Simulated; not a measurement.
# Zn5Ni5Cu10, PBE: a self-consistent calculation at fixed positions

Program: an electronic-structure code (development build), plane waves with its own PAW datasets. The cell is a slab in vacuum. It was generated, and needn't be a real material.

## Input

Lengths are in Å, energies in eV and positions fractional. Keys for the starting density, mixing and convergence are left out.

```yaml
crystal:
  lattice:
    - [3.661967, 0.0, 0.0]
    - [0.251414, -5.198919, 0.0]
    - [0.0, 0.0, 23.707643]
  atoms:
    - { symbol: Zn, position: [0.515681, 0.110196, 0.031184] }
    - { symbol: Zn, position: [0.502691, 0.622175, 0.12962] }
    - { symbol: Zn, position: [0.498286, 0.127237, 0.243261] }
    - { symbol: Zn, position: [0.520598, 0.605237, 0.352169] }
    - { symbol: Zn, position: [0.535636, 0.08986, 0.46142] }
    - { symbol: Ni, position: [0.014789, 0.366139, 0.080018] }
    - { symbol: Ni, position: [0.009808, 0.838704, 0.190982] }
    - { symbol: Ni, position: [0.006517, 0.357812, 0.296657] }
    - { symbol: Ni, position: [0.031063, 0.859608, 0.407505] }
    - { symbol: Ni, position: [0.016172, 0.336907, 0.518404] }
    - { symbol: Cu, position: [0.455938, 0.623196, 0.029544] }
    - { symbol: Cu, position: [0.512114, 0.108026, 0.130986] }
    - { symbol: Cu, position: [0.516078, 0.620931, 0.247089] }
    - { symbol: Cu, position: [0.531556, 0.089066, 0.350487] }
    - { symbol: Cu, position: [0.523843, 0.599981, 0.462056] }
    - { symbol: Cu, position: [0.005869, 0.867434, 0.079473] }
    - { symbol: Cu, position: [0.011235, 0.347706, 0.190953] }
    - { symbol: Cu, position: [0.033908, 0.851523, 0.298675] }
    - { symbol: Cu, position: [0.017067, 0.346828, 0.404621] }
    - { symbol: Cu, position: [0.049424, 0.850716, 0.514648] }
kpoints:
  mp_grid: { grid: [5, 4, 1], shift: [0.5, 0.5, 0.0] }
magnetization:
  spin_polarized: false
scf:
  occupations: { method: fermi_dirac }
  lower_state_search: "off"
hamiltonian:
  pseudopotentials: { kind: paw }
  xc: pbe
basis:
  ecutwfc: 420
```

## Result

- Free energy: -112043.1789 eV per cell, -5602.1589 eV per atom (its zero depends on the PAW datasets)
- Energy extrapolated to zero smearing: -112043.0427 eV per cell
- Valence electrons: 340
- k-points at the start of the run: 10
- Spin: not polarised

Electrons near each atom are the smooth valence density's integral over a sphere (radii in Å: Zn 1.40, Ni 1.38, Cu 1.40). The spheres may overlap, only waves up to 11 Å⁻¹ are summed, and the values aren't ionic charges.

| Atom | Electrons |
|---|---|
| Zn 1 | 11.36 |
| Zn 2 | 11.58 |
| Zn 3 | 11.59 |
| Zn 4 | 11.61 |
| Zn 5 | 11.54 |
| Ni 6 | 17.72 |
| Ni 7 | 17.66 |
| Ni 8 | 17.76 |
| Ni 9 | 17.75 |
| Ni 10 | 17.29 |
| Cu 11 | 18.51 |
| Cu 12 | 18.77 |
| Cu 13 | 18.78 |
| Cu 14 | 18.79 |
| Cu 15 | 18.64 |
| Cu 16 | 18.83 |
| Cu 17 | 18.71 |
| Cu 18 | 18.82 |
| Cu 19 | 18.72 |
| Cu 20 | 18.45 |

Long-wave Fourier components of the smooth valence density, as its integral over the cell times exp(-iG·r), in electrons:

| h k l | d, Å | Re | Im |
|---|---|---|---|
| 0 0 1 | 23.708 | -28.5 | -195 |
| 0 0 2 | 11.854 | 25.8 | -8.69 |
| 0 0 3 | 7.902 | -23.1 | -55.7 |
| 0 0 4 | 5.927 | 21.5 | -23.8 |
| 0 1 0 | 5.199 | -0.63 | 7.93 |
| 0 1 1 | 5.078 | 0.63 | -0.66 |
| 0 1 -1 | 5.078 | -2.89 | 2.77 |
| 0 1 2 | 4.761 | -3.23 | 5.84 |
| 0 1 -2 | 4.761 | -1.22 | 5.79 |
| 0 0 5 | 4.742 | -29.0 | -27.6 |
| 0 1 3 | 4.343 | -1.04 | -5.22 |
| 0 1 -3 | 4.343 | 2.33 | 9.25 |
| 0 0 6 | 3.951 | 6.03 | -21.7 |
| 0 1 4 | 3.908 | -19.7 | 13.0 |

This state isn't known to be the ground state.
